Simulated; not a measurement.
# Sr3As3Na3, PBE: a self-consistent calculation at fixed positions

Program: an electronic-structure code (development build), plane waves with its own PAW datasets. The cell is strained, with displaced atoms. It was generated, and needn't be a real material.

## Input

Lengths are in Å, energies in eV and positions fractional. Keys for the starting density, mixing and convergence are left out.

```yaml
crystal:
  lattice:
    - [3.945733, 6.849917, 0.027705]
    - [-4.052053, 6.911301, -0.025797]
    - [0.031333, 0.000645, 4.687959]
  atoms:
    - { symbol: Sr, position: [0.595413, 0.41465, 0.417364] }
    - { symbol: Sr, position: [0.40061, 0.021868, 0.555293] }
    - { symbol: Sr, position: [0.010966, 0.567973, 0.527819] }
    - { symbol: As, position: [0.99354, 0.969409, 0.540742] }
    - { symbol: As, position: [0.339754, 0.3081, 0.933085] }
    - { symbol: As, position: [0.654773, 0.698797, 0.00752] }
    - { symbol: Na, position: [0.267775, 0.766769, 0.096289] }
    - { symbol: Na, position: [0.786826, 0.964014, 0.111678] }
    - { symbol: Na, position: [0.006057, 0.256468, 0.069796] }
kpoints:
  mp_grid: { grid: [3, 3, 4], shift: [0.5, 0.0, 0.0] }
magnetization:
  spin_polarized: false
scf:
  occupations: { method: fermi_dirac }
  lower_state_search: "off"
hamiltonian:
  pseudopotentials: { kind: paw }
  xc: pbe
basis:
  ecutwfc: 420
```

## Result

- Free energy: -29666.5470 eV per cell, -3296.2830 eV per atom (its zero depends on the PAW datasets)
- Energy extrapolated to zero smearing: -29666.5459 eV per cell
- Valence electrons: 102
- k-points at the start of the run: 19
- Spin: not polarised

Electrons near each atom are the smooth valence density's integral over a sphere (radii in Å: Sr 1.40, As 1.40, Na 1.40). The spheres may overlap, only waves up to 11 Å⁻¹ are summed, and the values aren't ionic charges.

| Atom | Electrons |
|---|---|
| Sr 1 | 7.98 |
| Sr 2 | 8.08 |
| Sr 3 | 8.03 |
| As 4 | 13.99 |
| As 5 | 14.07 |
| As 6 | 14.01 |
| Na 7 | 8.35 |
| Na 8 | 8.41 |
| Na 9 | 8.31 |

Long-wave Fourier components of the smooth valence density, as the integral over the cell of the density times exp(-iG·r), in electrons:

| h k l | d, Å | Re | Im |
|---|---|---|---|
| 0 1 0 | 6.961 | 6.52 | 2.82 |
| 1 1 0 | 6.880 | -2.09 | 1.10 |
| 1 0 0 | 6.868 | 2.60 | -0.93 |
| 0 0 1 | 4.688 | 12.2 | -4.57 |
| 1 2 0 | 4.005 | 19.8 | 9.63 |
| 1 -1 0 | 3.998 | 23.4 | 1.20 |
| 2 1 0 | 3.953 | 17.7 | 3.46 |
| 0 1 -1 | 3.909 | -13.8 | 0.43 |
| 1 0 1 | 3.893 | -5.92 | -1.04 |
| 1 1 1 | 3.875 | -18.3 | -14.6 |
| 1 1 -1 | 3.873 | -10.3 | 3.63 |
| 0 1 1 | 3.868 | -3.83 | 0.59 |
| 1 0 -1 | 3.851 | -21.2 | 1.34 |
| 0 2 0 | 3.480 | -3.05 | 9.17 |

This state isn't known to be the ground state.
